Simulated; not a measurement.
# Zn2SrSb2, PBE: a self-consistent calculation at fixed positions

Program: an electronic-structure code (development build), plane waves with its own PAW datasets. The cell is a slab in vacuum. It was generated, and needn't be a real material.

## Input

Lengths are in Å, energies in eV and positions fractional. Keys for the starting density, mixing and convergence are left out.

```yaml
crystal:
  lattice:
    - [7.90408, 0.0, 0.0]
    - [-0.212405, -4.497494, 0.0]
    - [0.0, 0.0, 16.80667]
  atoms:
    - { symbol: Zn, position: [0.606265, 0.454135, 0.024998] }
    - { symbol: Zn, position: [0.373038, 0.885156, 0.134797] }
    - { symbol: Sr, position: [0.023207, 0.365287, 0.201833] }
    - { symbol: Sb, position: [0.266211, 0.486037, 0.0508] }
    - { symbol: Sb, position: [0.751696, 0.001942, 0.110503] }
kpoints:
  mp_grid: { grid: [3, 4, 1], shift: [0.0, 0.0, 0.0] }
magnetization:
  spin_polarized: false
scf:
  occupations: { method: fermi_dirac, width: 0.0307 }
  lower_state_search: "off"
hamiltonian:
  pseudopotentials: { kind: paw }
  xc: pbe
basis:
  ecutwfc: 420
```

## Result

- Free energy: -23149.6037 eV per cell, -4629.9207 eV per atom (its zero depends on the PAW datasets)
- Energy extrapolated to zero smearing: -23149.5982 eV per cell
- Valence electrons: 64
- k-points at the start of the run: 7
- Spin: not polarised

Electrons near each atom are the smooth valence density's integral over a sphere (radii in Å: Zn 1.40, Sr 1.40, Sb 1.40). The spheres may overlap, only waves up to 11 Å⁻¹ are summed, and the values aren't ionic charges.

| Atom | Electrons |
|---|---|
| Zn 1 | 10.94 |
| Zn 2 | 11.10 |
| Sr 3 | 8.02 |
| Sb 4 | 13.13 |
| Sb 5 | 13.06 |

Long-wave Fourier components of the smooth valence density, as its integral over the cell times exp(-iG·r), in electrons:

| h k l | d, Å | Re | Im |
|---|---|---|---|
| 0 0 1 | 16.807 | 47.8 | -33.9 |
| 0 0 2 | 8.403 | 16.0 | -41.9 |
| 1 0 0 | 7.895 | -9.56 | -2.21 |
| 1 0 1 | 7.146 | -13.9 | -1.38 |
| 1 0 -1 | 7.146 | -10.8 | -1.08 |
| 1 0 2 | 5.754 | -15.2 | 6.44 |
| 1 0 -2 | 5.754 | -12.9 | -6.09 |
| 0 0 3 | 5.602 | -4.44 | -27.7 |
| 1 0 3 | 4.569 | -7.25 | 12.3 |
| 1 0 -3 | 4.569 | -7.25 | -12.5 |
| 0 1 0 | 4.497 | -6.24 | -2.29 |
| 0 1 1 | 4.345 | -8.23 | -4.74 |
| 0 1 -1 | 4.345 | -7.13 | 2.81 |
| 0 0 4 | 4.202 | -6.73 | -12.0 |

This state isn't known to be the ground state.
